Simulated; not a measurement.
# Ga2Na2Bi4Rb4, PBE: a self-consistent calculation at fixed positions

Program: an electronic-structure code (development build), plane waves with its own PAW datasets. The cell is a known structure type with other elements put in, then strained and with its atoms displaced. It was generated, and needn't be a real material.

## Input

Lengths are in Å, energies in eV and positions fractional. Keys for the starting density, mixing and convergence are left out.

```yaml
crystal:
  lattice:
    - [-0.141811, -0.074342, 7.034309]
    - [7.241128, 0.002824, -0.146508]
    - [3.694563, 7.996663, -3.674553]
  atoms:
    - { symbol: Ga, position: [0.746383, 0.491898, 0.99085] }
    - { symbol: Ga, position: [0.250796, 0.49807, 0.002948] }
    - { symbol: Na, position: [0.248901, 0.983115, 0.989329] }
    - { symbol: Na, position: [0.754774, 0.000791, 0.996863] }
    - { symbol: Bi, position: [0.581225, 0.591822, 0.180225] }
    - { symbol: Bi, position: [0.385528, 0.361051, 0.816129] }
    - { symbol: Bi, position: [0.908921, 0.788529, 0.809486] }
    - { symbol: Bi, position: [0.083864, 0.203012, 0.174489] }
    - { symbol: Rb, position: [0.813829, 0.433831, 0.652635] }
    - { symbol: Rb, position: [0.194085, 0.581857, 0.360393] }
    - { symbol: Rb, position: [0.653409, 0.070766, 0.356946] }
    - { symbol: Rb, position: [0.343118, 0.927623, 0.658941] }
kpoints:
  mp_grid: { grid: [3, 3, 3], shift: [0.0, 0.0, 0.5] }
magnetization:
  spin_polarized: false
scf:
  occupations: { method: fermi_dirac }
  lower_state_search: "off"
hamiltonian:
  pseudopotentials: { kind: paw }
  xc: pbe
basis:
  ecutwfc: 420
```

## Result

- Free energy: -73197.5678 eV per cell, -6099.7973 eV per atom (its zero depends on the PAW datasets)
- Energy extrapolated to zero smearing: -73197.5573 eV per cell
- Valence electrons: 140
- k-points at the start of the run: 14
- Spin: not polarised

Electrons near each atom are the smooth valence density's integral over a sphere (radii in Å: Ga 1.40, Na 1.40, Bi 1.40, Rb 1.40). The spheres may overlap, only waves up to 11 Å⁻¹ are summed, and the values aren't ionic charges.

| Atom | Electrons |
|---|---|
| Ga 1 | 11.98 |
| Ga 2 | 12.12 |
| Na 3 | 8.36 |
| Na 4 | 8.32 |
| Bi 5 | 13.05 |
| Bi 6 | 12.99 |
| Bi 7 | 13.04 |
| Bi 8 | 13.03 |
| Rb 9 | 7.49 |
| Rb 10 | 7.47 |
| Rb 11 | 7.47 |
| Rb 12 | 7.47 |

Long-wave Fourier components of the smooth valence density, as its integral over the cell times exp(-iG·r), in electrons:

| h k l | d, Å | Re | Im |
|---|---|---|---|
| 0 0 1 | 7.957 | 45.3 | 2.76 |
| 0 1 1 | 6.588 | -19.5 | -0.62 |
| 0 1 0 | 6.587 | -19.6 | -1.93 |
| 1 0 -1 | 6.480 | 2.10 | -2.86 |
| 1 0 0 | 6.380 | -1.80 | -1.93 |
| 1 -1 -1 | 5.147 | -1.92 | 0.13 |
| 1 1 0 | 4.943 | -0.15 | 0.97 |
| 1 -1 -2 | 4.353 | -21.9 | 5.61 |
| 1 -1 0 | 4.291 | 17.8 | -1.22 |
| 0 1 2 | 4.279 | -5.02 | 1.93 |
| 0 1 -1 | 4.278 | -3.98 | -3.40 |
| 1 0 -2 | 4.278 | -1.02 | 1.06 |
| 1 1 -1 | 4.227 | 19.3 | 4.75 |
| 1 0 1 | 4.192 | 1.26 | 0.55 |

This state isn't known to be the ground state.
